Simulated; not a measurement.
# Co4Pu2, r2SCAN: a self-consistent calculation at fixed positions

Program: an electronic-structure code (development build), plane waves with its own PAW datasets. The cell matches entry 1524238 of the Crystallography Open Database, at 1.043 times its volume per atom.

## Input

Lengths are in Å, energies in eV and positions fractional. Keys for the starting density, mixing and convergence are left out.

```yaml
crystal:
  lattice:
    - [0.0, 3.570689, 3.570689]
    - [3.570689, 0.0, 3.570689]
    - [3.570689, 3.570689, 0.0]
  atoms:
    - { symbol: Co, position: [0.625, 0.625, 0.625] }
    - { symbol: Co, position: [0.125, 0.625, 0.625] }
    - { symbol: Co, position: [0.625, 0.625, 0.125] }
    - { symbol: Co, position: [0.625, 0.125, 0.625] }
    - { symbol: Pu, position: [0.0, 0.0, 0.0] }
    - { symbol: Pu, position: [0.25, 0.25, 0.25] }
kpoints:
  mp_grid: { grid: [5, 5, 5], shift: [0.0, 0.0, 0.0] }
magnetization:
  spin_polarized: false
scf:
  occupations: { method: gaussian, width: 0.1621 }
  lower_state_search: standard
hamiltonian:
  pseudopotentials: { kind: paw }
  xc: r2scan
basis:
  ecutwfc: 500
```

## Result

- Free energy: -50678.1781 eV per cell, -8446.3630 eV per atom (its zero depends on the PAW datasets)
- Energy extrapolated to zero smearing: -50678.0741 eV per cell
- Valence electrons: 100
- k-points at the start of the run: 10
- Spin: not polarised

Electrons near each atom are the smooth valence density's integral over a sphere (radii in Å: Co 1.39, Pu 1.40). The spheres may overlap, only waves up to 11 Å⁻¹ are summed, and the values aren't ionic charges.

| Atom | Electrons |
|---|---|
| Co 1 | 16.91 |
| Co 2 | 16.91 |
| Co 3 | 16.91 |
| Co 4 | 16.91 |
| Pu 5 | 13.37 |
| Pu 6 | 13.37 |

Long-wave Fourier components of the smooth valence density, as the integral over the cell of the density times exp(-iG·r), in electrons:

| h k l | d, Å | Re | Im |
|---|---|---|---|
| 0 1 0 | 4.123 | -10.0 | 10.0 |
| 1 0 0 | 4.123 | -10.0 | 10.0 |
| 1 1 1 | 4.123 | -10.0 | -10.0 |
| 0 0 1 | 4.123 | -10.0 | 10.0 |
| 1 2 1 | 2.525 | 11.1 | 0.00 |
| 1 -1 0 | 2.525 | 11.1 | 0.00 |
| 2 1 1 | 2.525 | 11.1 | 0.00 |
| 0 1 -1 | 2.525 | 11.1 | 0.00 |
| 1 0 -1 | 2.525 | 11.1 | 0.00 |
| 1 1 2 | 2.525 | 11.1 | 0.00 |
| 1 2 0 | 2.153 | 18.4 | 18.4 |
| 2 1 0 | 2.153 | 18.4 | 18.4 |
| 0 2 1 | 2.153 | 18.4 | 18.4 |
| 2 0 1 | 2.153 | 18.4 | 18.4 |

This state isn't known to be the ground state. Spin polarisation was switched off, and a magnetic state may lie much lower.
